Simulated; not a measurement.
# Cu4Zn2Si2S8, PBE: a self-consistent calculation at fixed positions

Program: an electronic-structure code (development build), plane waves with its own PAW datasets. The cell is strained, with displaced atoms. It was generated, and needn't be a real material.

## Input

Lengths are in Å, energies in eV and positions fractional. Keys for the starting density, mixing and convergence are left out.

```yaml
crystal:
  lattice:
    - [7.373762, -0.003707, 0.011047]
    - [-0.00319, 6.356428, -0.002511]
    - [0.009119, -0.002409, 6.087368]
  atoms:
    - { symbol: Cu, position: [0.236792, 0.170989, 0.317563] }
    - { symbol: Cu, position: [0.24591, 0.804138, 0.846185] }
    - { symbol: Cu, position: [0.758431, 0.163718, 0.354523] }
    - { symbol: Cu, position: [0.758751, 0.831443, 0.839189] }
    - { symbol: Zn, position: [0.991451, 0.351549, 0.852301] }
    - { symbol: Zn, position: [0.500723, 0.652459, 0.331417] }
    - { symbol: Si, position: [0.011033, 0.66935, 0.357441] }
    - { symbol: Si, position: [0.513226, 0.338486, 0.848563] }
    - { symbol: S, position: [0.001002, 0.380441, 0.454478] }
    - { symbol: S, position: [0.504437, 0.646443, 0.952798] }
    - { symbol: S, position: [0.017184, 0.670561, 0.980195] }
    - { symbol: S, position: [0.49465, 0.325218, 0.517002] }
    - { symbol: S, position: [0.239121, 0.174414, 0.951938] }
    - { symbol: S, position: [0.247462, 0.823104, 0.441546] }
    - { symbol: S, position: [0.741176, 0.173766, 0.978634] }
    - { symbol: S, position: [0.747393, 0.822242, 0.472076] }
kpoints:
  mp_grid: { grid: [3, 3, 3], shift: [0.0, 0.0, 0.5] }
magnetization:
  spin_polarized: false
scf:
  occupations: { method: fermi_dirac }
  lower_state_search: "off"
hamiltonian:
  pseudopotentials: { kind: paw }
  xc: pbe
basis:
  ecutwfc: 420
```

## Result

- Free energy: -41633.9723 eV per cell, -2602.1233 eV per atom (its zero depends on the PAW datasets)
- Energy extrapolated to zero smearing: -41633.9721 eV per cell
- Valence electrons: 156
- k-points at the start of the run: 14
- Spin: not polarised

Electrons near each atom are the smooth valence density's integral over a sphere (radii in Å: Cu 1.40, Zn 1.40, Si 1.40, S 1.32). The spheres may overlap, only waves up to 11 Å⁻¹ are summed, and the values aren't ionic charges.

| Atom | Electrons |
|---|---|
| Cu 1 | 18.65 |
| Cu 2 | 18.89 |
| Cu 3 | 18.68 |
| Cu 4 | 18.77 |
| Zn 5 | 11.65 |
| Zn 6 | 11.56 |
| Si 7 | 4.21 |
| Si 8 | 4.14 |
| S 9 | 5.72 |
| S 10 | 5.67 |
| S 11 | 5.73 |
| S 12 | 5.62 |
| S 13 | 5.50 |
| S 14 | 5.61 |
| S 15 | 5.59 |
| S 16 | 5.54 |

Long-wave Fourier components of the smooth valence density, as its integral over the cell times exp(-iG·r), in electrons:

| h k l | d, Å | Re | Im |
|---|---|---|---|
| 1 0 0 | 7.374 | 3.96 | 0.06 |
| 0 1 0 | 6.356 | 14.2 | 2.21 |
| 0 0 1 | 6.087 | 2.56 | -0.55 |
| 1 -1 0 | 4.817 | -0.69 | 15.2 |
| 1 1 0 | 4.812 | 2.67 | -8.85 |
| 1 0 1 | 4.701 | 5.18 | 6.30 |
| 1 0 -1 | 4.688 | 11.3 | -13.8 |
| 0 1 -1 | 4.398 | 30.5 | 22.2 |
| 0 1 1 | 4.395 | -32.8 | 16.4 |
| 1 -1 1 | 3.782 | -1.90 | -9.80 |
| 1 1 1 | 3.777 | -10.6 | -5.83 |
| 1 -1 -1 | 3.773 | -4.89 | 7.44 |
| 1 1 -1 | 3.772 | 1.77 | 4.30 |
| 2 0 0 | 3.687 | -41.3 | -1.50 |

This state isn't known to be the ground state.
